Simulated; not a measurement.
# Cu4S8Sc4, PBE +U: a self-consistent calculation at fixed positions

Program: an electronic-structure code (development build), plane waves with its own PAW datasets. The cell is a slab in vacuum. It was generated, and needn't be a real material.

## Input

Lengths are in Å, energies in eV and positions fractional. Keys for the starting density, mixing and convergence are left out.

```yaml
crystal:
  lattice:
    - [12.387515, 0.0, 0.0]
    - [-0.083165, -5.99528, 0.0]
    - [0.0, 0.0, 16.605941]
  atoms:
    - { symbol: Cu, position: [0.446082, 0.393208, 0.041694], spin: 1.0 }
    - { symbol: Cu, position: [0.068863, 0.892686, 0.176079], spin: 1.0 }
    - { symbol: Cu, position: [0.945916, 0.099936, 0.061999], spin: 1.0 }
    - { symbol: Cu, position: [0.543627, 0.603851, 0.190711], spin: 1.0 }
    - { symbol: S, position: [0.442682, 0.755398, 0.070276] }
    - { symbol: S, position: [0.026987, 0.247971, 0.197155] }
    - { symbol: S, position: [0.957103, 0.716289, 0.047919] }
    - { symbol: S, position: [0.521459, 0.237338, 0.181619] }
    - { symbol: S, position: [0.298103, 0.235687, 0.053107] }
    - { symbol: S, position: [0.196577, 0.714357, 0.185674] }
    - { symbol: S, position: [0.81081, 0.245669, 0.051827] }
    - { symbol: S, position: [0.715787, 0.788506, 0.156957] }
    - { symbol: Sc, position: [0.113869, 0.455955, 0.06574] }
    - { symbol: Sc, position: [0.389686, 0.020422, 0.16167] }
    - { symbol: Sc, position: [0.636808, 0.011329, 0.055644] }
    - { symbol: Sc, position: [0.847017, 0.483912, 0.17672] }
kpoints:
  mp_grid: { grid: [2, 3, 1], shift: [0.5, 0.5, 0.0] }
magnetization:
  spin_polarized: true
scf:
  occupations: { method: fermi_dirac }
hamiltonian:
  pseudopotentials: { kind: paw }
  xc: pbe
  hubbard:
    sites: [{ species: Cu, l: d, u_eff: 3.73 }]
    projectors: all-electron-ortho-atomic
basis:
  ecutwfc: 420
```

## Result

- Free energy: -42267.2517 eV per cell, -2641.7032 eV per atom (its zero depends on the PAW datasets)
- Energy extrapolated to zero smearing: -42267.2290 eV per cell
- Valence electrons: 168
- k-points at the start of the run: 3
- Spin: collinear, with every site's spin moment under 0.01 μB

Electrons near each atom are the smooth valence density's integral over a sphere (radii in Å: Cu 1.40, S 1.32, Sc 1.40). The spheres may overlap, only waves up to 11 Å⁻¹ are summed, and the values aren't ionic charges.

| Atom | Electrons |
|---|---|
| Cu 1 | 18.75 |
| Cu 2 | 19.00 |
| Cu 3 | 19.00 |
| Cu 4 | 18.43 |
| S 5 | 5.42 |
| S 6 | 5.30 |
| S 7 | 5.28 |
| S 8 | 5.57 |
| S 9 | 5.49 |
| S 10 | 5.56 |
| S 11 | 5.72 |
| S 12 | 5.38 |
| Sc 13 | 9.35 |
| Sc 14 | 9.98 |
| Sc 15 | 9.41 |
| Sc 16 | 9.37 |

Long-wave Fourier components of the smooth valence density, as its integral over the cell times exp(-iG·r), in electrons:

| h k l | d, Å | Re | Im |
|---|---|---|---|
| 0 0 1 | 16.606 | 113 | -102 |
| 1 0 0 | 12.386 | -0.64 | -0.71 |
| 1 0 1 | 9.929 | -0.76 | -0.34 |
| 1 0 -1 | 9.929 | 0.77 | 0.24 |
| 0 0 2 | 8.303 | 11.2 | -110 |
| 1 0 2 | 6.897 | 0.04 | -1.50 |
| 1 0 -2 | 6.897 | 0.65 | 3.43 |
| 2 0 0 | 6.193 | 53.8 | 3.14 |
| 0 1 0 | 5.995 | 0.85 | -5.04 |
| 2 0 1 | 5.803 | 26.7 | -21.5 |
| 2 0 -1 | 5.803 | 43.7 | 44.9 |
| 0 1 1 | 5.639 | 11.9 | -15.1 |
| 0 1 -1 | 5.639 | -7.41 | -13.6 |
| 0 0 3 | 5.535 | -32.8 | -45.1 |

This state isn't known to be the ground state.
